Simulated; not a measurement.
# Sr8H4Al11, PBE: a self-consistent calculation at fixed positions

Program: an electronic-structure code (development build), plane waves with its own PAW datasets. The cell is a crystal's, with a point defect. It was generated, and needn't be a real material.

## Input

Lengths are in Å, energies in eV and positions fractional. Keys for the starting density, mixing and convergence are left out.

```yaml
crystal:
  lattice:
    - [9.269538, 4.937843, -0.26086]
    - [-3.22238, 5.167399, -0.028214]
    - [-0.18517, -0.158768, 9.843329]
  atoms:
    - { symbol: Sr, position: [0.158242, 0.5023, 0.056475] }
    - { symbol: Sr, position: [0.674785, 0.990167, 0.06879] }
    - { symbol: Sr, position: [0.331761, 0.991563, 0.55783] }
    - { symbol: Sr, position: [0.843345, 0.497989, 0.539704] }
    - { symbol: Sr, position: [0.174449, 0.501054, 0.457324] }
    - { symbol: Sr, position: [0.662373, 0.004663, 0.449268] }
    - { symbol: Sr, position: [0.310646, 0.986011, 0.933958] }
    - { symbol: Sr, position: [0.847632, 0.481943, 0.948712] }
    - { symbol: H, position: [0.011145, 0.001732, 0.990496] }
    - { symbol: H, position: [0.496223, 0.484437, 0.983969] }
    - { symbol: H, position: [0.011908, 0.983305, 0.500294] }
    - { symbol: H, position: [0.51044, 0.512034, 0.500781] }
    - { symbol: Al, position: [0.414655, 0.241409, 0.259525] }
    - { symbol: Al, position: [0.926945, 0.75745, 0.256217] }
    - { symbol: Al, position: [0.079242, 0.751263, 0.731383] }
    - { symbol: Al, position: [0.578244, 0.271798, 0.744591] }
    - { symbol: Al, position: [0.164421, 0.010482, 0.258442] }
    - { symbol: Al, position: [0.654581, 0.512874, 0.238624] }
    - { symbol: Al, position: [0.088988, 0.242035, 0.739921] }
    - { symbol: Al, position: [0.411219, 0.741689, 0.252386] }
    - { symbol: Al, position: [0.90864, 0.221137, 0.251866] }
    - { symbol: Al, position: [0.31977, 0.489516, 0.75228] }
    - { symbol: Al, position: [0.824278, 0.005078, 0.740072] }
kpoints:
  mp_grid: { grid: [2, 3, 2], shift: [0.0, 0.0, 0.0] }
magnetization:
  spin_polarized: false
scf:
  occupations: { method: fermi_dirac }
  lower_state_search: "off"
hamiltonian:
  pseudopotentials: { kind: paw }
  xc: pbe
basis:
  ecutwfc: 420
```

## Result

- Free energy: -34323.3503 eV per cell, -1492.3196 eV per atom (its zero depends on the PAW datasets)
- Energy extrapolated to zero smearing: -34323.0737 eV per cell
- Valence electrons: 117
- k-points at the start of the run: 8
- Spin: not polarised

Electrons near each atom are the smooth valence density's integral over a sphere (radii in Å: Sr 1.40, H 0.66, Al 1.40). The spheres may overlap, only waves up to 11 Å⁻¹ are summed, and the values aren't ionic charges.

| Atom | Electrons |
|---|---|
| Sr 1 | 8.03 |
| Sr 2 | 8.02 |
| Sr 3 | 8.05 |
| Sr 4 | 8.04 |
| Sr 5 | 8.06 |
| Sr 6 | 8.03 |
| Sr 7 | 8.03 |
| Sr 8 | 8.02 |
| H 9 | 0.49 |
| H 10 | 0.49 |
| H 11 | 0.49 |
| H 12 | 0.50 |
| Al 13 | 1.78 |
| Al 14 | 1.80 |
| Al 15 | 1.82 |
| Al 16 | 1.69 |
| Al 17 | 1.81 |
| Al 18 | 1.77 |
| Al 19 | 1.83 |
| Al 20 | 1.79 |
| Al 21 | 1.82 |
| Al 22 | 1.82 |
| Al 23 | 1.75 |

Long-wave Fourier components of the smooth valence density, as its integral over the cell times exp(-iG·r), in electrons:

| h k l | d, Å | Re | Im |
|---|---|---|---|
| 1 0 0 | 10.469 | 4.94 | -3.02 |
| 0 0 1 | 9.834 | -1.98 | -2.65 |
| 1 0 -1 | 7.352 | -2.00 | -2.09 |
| 1 0 1 | 6.996 | 5.73 | 2.53 |
| 0 1 0 | 6.075 | 0.29 | -1.61 |
| 1 -1 0 | 5.418 | -23.8 | -0.45 |
| 2 0 0 | 5.234 | -23.0 | 0.71 |
| 0 1 -1 | 5.196 | -2.49 | -0.01 |
| 0 1 1 | 5.142 | 1.64 | -0.12 |
| 1 1 0 | 5.105 | -18.5 | 1.00 |
| 0 0 2 | 4.917 | 28.5 | -1.09 |
| 1 -1 -1 | 4.776 | -11.2 | 1.63 |
| 2 0 -1 | 4.719 | 10.8 | 0.38 |
| 1 -1 1 | 4.715 | 12.5 | -0.86 |

This state isn't known to be the ground state.
